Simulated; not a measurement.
# K2Cd8P6, PBE: a self-consistent calculation at fixed positions

Program: an electronic-structure code (development build), plane waves with its own PAW datasets. The cell is a slab in vacuum. It was generated, and needn't be a real material.

## Input

Lengths are in Å, energies in eV and positions fractional. Keys for the starting density, mixing and convergence are left out.

```yaml
crystal:
  lattice:
    - [12.736323, 0.0, 0.0]
    - [0.154556, -4.476181, 0.0]
    - [0.0, 0.0, 25.26828266]
  atoms:
    - { symbol: K, position: [0.470019, 0.902568, 0.46116813] }
    - { symbol: K, position: [0.42798, 0.459044, 0.60309654] }
    - { symbol: Cd, position: [0.224985, 0.398595, 0.48888126] }
    - { symbol: Cd, position: [0.179999, 0.957818, 0.62883521] }
    - { symbol: Cd, position: [0.71292, 0.380934, 0.43836481] }
    - { symbol: Cd, position: [0.655988, 0.906672, 0.57559334] }
    - { symbol: Cd, position: [0.886784, 0.856609, 0.40013679] }
    - { symbol: Cd, position: [0.850486, 0.397421, 0.53933] }
    - { symbol: Cd, position: [0.086444, 0.390597, 0.37386914] }
    - { symbol: Cd, position: [0.051287, 0.901452, 0.51853424] }
    - { symbol: P, position: [0.679459, 0.872972, 0.37116479] }
    - { symbol: P, position: [0.634148, 0.389549, 0.5274667] }
    - { symbol: P, position: [0.2939, 0.390611, 0.39676426] }
    - { symbol: P, position: [0.237215, 0.902314, 0.53787399] }
    - { symbol: P, position: [0.968756, 0.38336, 0.46323665] }
    - { symbol: P, position: [0.914632, 0.937185, 0.60430423] }
kpoints:
  mp_grid: { grid: [2, 4, 1], shift: [0.0, 0.5, 0.0] }
magnetization:
  spin_polarized: false
scf:
  occupations: { method: fermi_dirac }
hamiltonian:
  pseudopotentials: { kind: paw }
  xc: pbe
basis:
  ecutwfc: 420
```

## Result

- Free energy: -73641.0258 eV per cell, -4602.5641 eV per atom (its zero depends on the PAW datasets)
- Energy extrapolated to zero smearing: -73640.9036 eV per cell
- Valence electrons: 208
- k-points at the start of the run: 4
- Spin: not polarised

Electrons near each atom are the smooth valence density's integral over a sphere (radii in Å: K 1.40, Cd 1.40, P 1.39). The spheres may overlap, only waves up to 11 Å⁻¹ are summed, and the values aren't ionic charges.

| Atom | Electrons |
|---|---|
| K 1 | 7.81 |
| K 2 | 7.81 |
| Cd 3 | 18.83 |
| Cd 4 | 18.67 |
| Cd 5 | 18.71 |
| Cd 6 | 18.69 |
| Cd 7 | 18.59 |
| Cd 8 | 18.74 |
| Cd 9 | 18.59 |
| Cd 10 | 18.76 |
| P 11 | 4.04 |
| P 12 | 4.48 |
| P 13 | 4.12 |
| P 14 | 4.60 |
| P 15 | 4.38 |
| P 16 | 4.05 |

Long-wave Fourier components of the smooth valence density, as its integral over the cell times exp(-iG·r), in electrons:

| h k l | d, Å | Re | Im |
|---|---|---|---|
| 0 0 1 | 25.268 | -180 | -3.62 |
| 1 0 0 | 12.729 | 44.0 | 7.11 |
| 0 0 2 | 12.634 | 110 | 4.19 |
| 1 0 1 | 11.368 | -26.5 | -21.4 |
| 1 0 -1 | 11.368 | -45.9 | 2.59 |
| 1 0 2 | 8.967 | 5.57 | 30.3 |
| 1 0 -2 | 8.967 | 30.2 | -4.23 |
| 0 0 3 | 8.423 | -33.7 | -0.53 |
| 1 0 3 | 7.024 | 5.18 | -23.0 |
| 1 0 -3 | 7.024 | -6.39 | 1.36 |
| 2 0 0 | 6.364 | -25.1 | -27.8 |
| 0 0 4 | 6.317 | -17.8 | -6.09 |
| 2 0 1 | 6.172 | 27.7 | 14.6 |
| 2 0 -1 | 6.172 | 16.7 | 28.4 |

This state isn't known to be the ground state.
